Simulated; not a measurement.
# Cs2FeF6Na, LDA +U: a self-consistent calculation at fixed positions

Program: an electronic-structure code (development build), plane waves with its own PAW datasets. The cell is disordered. It was generated, and needn't be a real material.

## Input

Lengths are in Å, energies in eV and positions fractional. Keys for the starting density, mixing and convergence are left out.

```yaml
crystal:
  lattice:
    - [5.472371, 0.523654, -1.039046]
    - [1.667287, 7.042763, -0.135296]
    - [-0.560116, -0.340329, 5.038734]
  atoms:
    - { symbol: Cs, position: [0.656353, 0.308753, 0.890389] }
    - { symbol: Cs, position: [0.472501, 0.922766, 0.214694] }
    - { symbol: Fe, position: [0.151081, 0.154594, 0.643948], spin: 4.0 }
    - { symbol: F, position: [0.909729, 0.044857, 0.318437] }
    - { symbol: F, position: [0.315254, 0.679613, 0.777134] }
    - { symbol: F, position: [0.636841, 0.685878, 0.791835] }
    - { symbol: F, position: [0.356493, 0.857467, 0.662623] }
    - { symbol: F, position: [0.563394, 0.531469, 0.354912] }
    - { symbol: F, position: [0.083982, 0.710686, 0.031734] }
    - { symbol: Na, position: [0.976786, 0.552381, 0.592958] }
kpoints:
  mp_grid: { grid: [4, 3, 4], shift: [0.0, 0.5, 0.0] }
magnetization:
  spin_polarized: true
scf:
  occupations: { method: fermi_dirac }
  lower_state_search: "off"
hamiltonian:
  pseudopotentials: { kind: paw }
  xc: lda
  hubbard:
    projectors: all-electron-ortho-atomic
    sites: [{ species: Fe, l: d, u: 2.27, j: 0.42 }]
basis:
  ecutwfc: 420
```

## Result

- Free energy: -21649.3737 eV per cell, -2164.9374 eV per atom (its zero depends on the PAW datasets)
- Energy extrapolated to zero smearing: -21649.3323 eV per cell
- Valence electrons: 85
- k-points at the start of the run: 26
- Spin: collinear
- Total spin moment of the cell: about 2.9 μB

Electrons near each atom are the smooth valence density's integral over a sphere (radii in Å: Cs 1.40, Fe 1.40, F 0.96, Na 1.40). The spheres may overlap, only waves up to 11 Å⁻¹ are summed, and the values aren't ionic charges. The spin moments are the program's own, from other spheres that don't overlap.

| Atom | Electrons | Spin moment, μB |
|---|---|---|
| Cs 1 | 6.69 | 0.03 |
| Cs 2 | 6.72 | 0.01 |
| Fe 3 | 15.05 | 3.15 |
| F 4 | 6.63 | 0.11 |
| F 5 | 6.63 | -0.45 |
| F 6 | 6.63 | -0.32 |
| F 7 | 6.71 | -0.10 |
| F 8 | 6.62 | 0.01 |
| F 9 | 6.53 | -0.31 |
| Na 10 | 8.37 | 0.01 |

Eigenvalues of the Hubbard occupation matrices (spin up; spin down):

- Fe 3 3d: 0.98 0.99 0.99 1.00 1.00; 0.03 0.04 0.12 0.32 0.95

Long-wave Fourier components of the smooth valence density, as the integral over the cell of the density times exp(-iG·r), in electrons:

| h k l | d, Å | Re | Im |
|---|---|---|---|
| 0 1 0 | 6.858 | 0.97 | 10.9 |
| 1 0 0 | 5.089 | 0.98 | -9.39 |
| 1 1 0 | 4.850 | 7.25 | -20.9 |
| 0 0 1 | 4.849 | -10.1 | 18.4 |
| 1 0 -1 | 4.136 | -20.4 | 3.06 |
| 1 1 -1 | 4.033 | -8.29 | 21.8 |
| 0 1 -1 | 3.988 | -0.02 | 12.7 |
| 0 1 1 | 3.931 | -4.58 | 2.47 |
| 1 -1 0 | 3.599 | 1.44 | -0.13 |
| 0 2 0 | 3.429 | -2.95 | -21.1 |
| 1 2 0 | 3.353 | -3.67 | -6.73 |
| 1 -1 -1 | 3.194 | -10.4 | -0.86 |
| 1 0 1 | 3.104 | 7.70 | 5.47 |
| 1 2 -1 | 3.057 | -9.54 | -0.46 |

This state isn't known to be the ground state.
